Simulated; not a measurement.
# Au3In3La3, PBE: a self-consistent calculation at fixed positions

Program: an electronic-structure code (development build), plane waves with its own PAW datasets. The cell is strained, with displaced atoms. It was generated, and needn't be a real material.

## Input

Lengths are in Å, energies in eV and positions fractional. Keys for the starting density, mixing and convergence are left out.

```yaml
crystal:
  lattice:
    - [7.727578, -0.108469, -0.112327]
    - [-3.957726, 6.768779, 0.007379]
    - [-0.062727, -0.031457, 4.380909]
  atoms:
    - { symbol: Au, position: [0.995674, 0.995883, 0.497496] }
    - { symbol: In, position: [0.248343, 0.004876, 0.989085] }
    - { symbol: In, position: [0.747727, 0.749386, 0.002403] }
    - { symbol: In, position: [0.007996, 0.262874, 0.002037] }
    - { symbol: Au, position: [0.336645, 0.66521, 0.00461] }
    - { symbol: Au, position: [0.673501, 0.329933, 0.993714] }
    - { symbol: La, position: [0.587078, 0.007967, 0.499941] }
    - { symbol: La, position: [0.409642, 0.407598, 0.510537] }
    - { symbol: La, position: [0.000823, 0.584438, 0.489535] }
kpoints:
  mp_grid: { grid: [3, 3, 4], shift: [0.0, 0.5, 0.5] }
magnetization:
  spin_polarized: false
scf:
  occupations: { method: gaussian, width: 0.1238 }
  lower_state_search: "off"
hamiltonian:
  pseudopotentials: { kind: paw }
  xc: pbe
basis:
  ecutwfc: 420
```

## Result

- Free energy: -74998.5597 eV per cell, -8333.1733 eV per atom (its zero depends on the PAW datasets)
- Energy extrapolated to zero smearing: -74998.5380 eV per cell
- Valence electrons: 129
- k-points at the start of the run: 18
- Spin: not polarised

Electrons near each atom are the smooth valence density's integral over a sphere (radii in Å: Au 1.40, In 1.40, La 1.40). The spheres may overlap, only waves up to 11 Å⁻¹ are summed, and the values aren't ionic charges.

| Atom | Electrons |
|---|---|
| Au 1 | 17.89 |
| In 2 | 11.51 |
| In 3 | 11.51 |
| In 4 | 11.53 |
| Au 5 | 17.91 |
| Au 6 | 17.92 |
| La 7 | 8.20 |
| La 8 | 8.20 |
| La 9 | 8.21 |

Long-wave Fourier components of the smooth valence density, as its integral over the cell times exp(-iG·r), in electrons:

| h k l | d, Å | Re | Im |
|---|---|---|---|
| 1 -1 0 | 6.778 | 4.62 | 0.66 |
| 0 1 0 | 6.712 | 4.58 | -0.93 |
| 1 0 0 | 6.614 | 5.68 | 0.23 |
| 0 0 1 | 4.379 | 24.9 | 0.32 |
| 1 -2 0 | 3.920 | 26.8 | -10.8 |
| 2 -1 0 | 3.861 | 26.0 | 5.23 |
| 1 1 0 | 3.825 | 24.2 | -6.82 |
| 1 -1 -1 | 3.709 | -16.2 | 0.71 |
| 1 0 -1 | 3.707 | -14.7 | 0.77 |
| 0 1 -1 | 3.693 | -16.7 | -0.63 |
| 1 -1 1 | 3.648 | -13.4 | 1.19 |
| 0 1 1 | 3.643 | -14.1 | 0.05 |
| 1 0 1 | 3.598 | -14.3 | -1.26 |
| 2 -2 0 | 3.389 | 2.28 | 0.18 |

This state isn't known to be the ground state.
